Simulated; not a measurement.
# Si2Cd2Gd, r2SCAN: a self-consistent calculation at fixed positions

Program: an electronic-structure code (development build), plane waves with its own PAW datasets. The cell is a known structure type with other elements put in, then strained and with its atoms displaced. It was generated, and needn't be a real material.

## Input

Lengths are in Å, energies in eV and positions fractional. Keys for the starting density, mixing and convergence are left out.

```yaml
crystal:
  lattice:
    - [0.002061, 4.299647, 0.00264]
    - [4.296697, 0.002061, 0.000157]
    - [2.149176, 2.147448, -5.544351]
  atoms:
    - { symbol: Si, position: [0.363807, 0.377183, 0.253982] }
    - { symbol: Si, position: [0.622822, 0.620728, 0.752807] }
    - { symbol: Cd, position: [0.762431, 0.256157, 0.497172] }
    - { symbol: Cd, position: [0.254445, 0.760986, 0.49517] }
    - { symbol: Gd, position: [0.013723, 0.006694, 0.99586] }
kpoints:
  mp_grid: { grid: [5, 5, 3], shift: [0.0, 0.5, 0.5] }
magnetization:
  spin_polarized: false
scf:
  occupations: { method: fermi_dirac, width: 0.0305 }
  lower_state_search: standard
hamiltonian:
  pseudopotentials: { kind: paw }
  xc: r2scan
basis:
  ecutwfc: 500
```

## Result

- Free energy: -27153.1828 eV per cell, -5430.6366 eV per atom (its zero depends on the PAW datasets)
- Energy extrapolated to zero smearing: -27153.1781 eV per cell
- Valence electrons: 66
- k-points at the start of the run: 38
- Spin: not polarised

Electrons near each atom are the smooth valence density's integral over a sphere (radii in Å: Si 1.40, Cd 1.40, Gd 1.40). The spheres may overlap, only waves up to 11 Å⁻¹ are summed, and the values aren't ionic charges.

| Atom | Electrons |
|---|---|
| Si 1 | 3.46 |
| Si 2 | 3.39 |
| Cd 3 | 19.09 |
| Cd 4 | 19.08 |
| Gd 5 | 15.80 |

Long-wave Fourier components of the smooth valence density, as its integral over the cell times exp(-iG·r), in electrons:

| h k l | d, Å | Re | Im |
|---|---|---|---|
| 0 0 1 | 5.546 | -20.2 | -0.45 |
| 1 0 0 | 4.011 | 10.9 | -1.28 |
| 1 0 1 | 4.007 | 8.94 | -0.82 |
| 0 1 0 | 4.007 | 10.4 | -0.59 |
| 0 1 1 | 4.006 | 9.82 | -0.16 |
| 1 1 1 | 3.041 | -14.3 | 1.23 |
| 1 -1 0 | 3.038 | -14.4 | -0.41 |
| 1 0 -1 | 2.805 | 10.7 | -0.99 |
| 0 1 -1 | 2.803 | 10.6 | -0.60 |
| 0 1 2 | 2.802 | 11.3 | 0.05 |
| 1 0 2 | 2.802 | 12.2 | -0.35 |
| 0 0 2 | 2.773 | 33.5 | 1.82 |
| 1 1 0 | 2.667 | 33.9 | -3.85 |
| 1 1 2 | 2.665 | 34.0 | -2.18 |

This state isn't known to be the ground state.
